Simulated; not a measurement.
# Yb2Sb2, PBE: a self-consistent calculation at fixed positions

Program: an electronic-structure code (development build), plane waves with its own PAW datasets. The cell is a crystal's, with a point defect. It was generated, and needn't be a real material.

## Input

Lengths are in Å, energies in eV and positions fractional. Keys for the starting density, mixing and convergence are left out.

```yaml
crystal:
  lattice:
    - [-3.059634, -0.07838, 2.988931]
    - [3.125355, 0.119603, 3.054652]
    - [0.197982, 5.963894, 0.041223]
  atoms:
    - { symbol: Yb, position: [0.987317, 0.003204, 0.988846] }
    - { symbol: Sb, position: [0.497537, 0.497668, 0.489731] }
    - { symbol: Yb, position: [0.018688, 0.9933, 0.49798] }
    - { symbol: Sb, position: [0.495534, 0.493053, 0.010753] }
kpoints:
  mp_grid: { grid: [4, 4, 3], shift: [0.5, 0.0, 0.5] }
magnetization:
  spin_polarized: false
scf:
  occupations: { method: fermi_dirac }
  lower_state_search: "off"
hamiltonian:
  pseudopotentials: { kind: paw }
  xc: pbe
basis:
  ecutwfc: 420
```

## Result

- Free energy: -40559.6501 eV per cell, -10139.9125 eV per atom (its zero depends on the PAW datasets)
- Energy extrapolated to zero smearing: -40559.5418 eV per cell
- Valence electrons: 78
- k-points at the start of the run: 24
- Spin: not polarised

Electrons near each atom are the smooth valence density's integral over a sphere (radii in Å: Yb 1.40, Sb 1.40). The spheres may overlap, only waves up to 11 Å⁻¹ are summed, and the values aren't ionic charges.

| Atom | Electrons |
|---|---|
| Yb 1 | 22.16 |
| Sb 2 | 13.24 |
| Yb 3 | 22.17 |
| Sb 4 | 13.24 |

Long-wave Fourier components of the smooth valence density, as its integral over the cell times exp(-iG·r), in electrons:

| h k l | d, Å | Re | Im |
|---|---|---|---|
| 0 0 1 | 5.954 | -0.05 | -0.47 |
| 0 1 0 | 4.364 | 16.2 | -0.24 |
| 1 0 0 | 4.274 | 16.0 | -1.23 |
| 0 1 1 | 3.616 | -0.02 | 0.96 |
| 1 0 -1 | 3.533 | 0.18 | 1.05 |
| 0 1 -1 | 3.431 | -0.02 | -3.71 |
| 1 0 1 | 3.414 | -0.12 | 5.65 |
| 1 -1 0 | 3.087 | 51.2 | -1.12 |
| 1 1 0 | 3.021 | 50.6 | 0.64 |
| 0 0 2 | 2.977 | 50.4 | 2.64 |
| 1 -1 -1 | 2.816 | 0.23 | 4.14 |
| 1 1 1 | 2.708 | -0.06 | 2.22 |
| 1 1 -1 | 2.680 | -0.01 | 2.56 |
| 1 -1 1 | 2.671 | -0.07 | 3.61 |

This state isn't known to be the ground state.
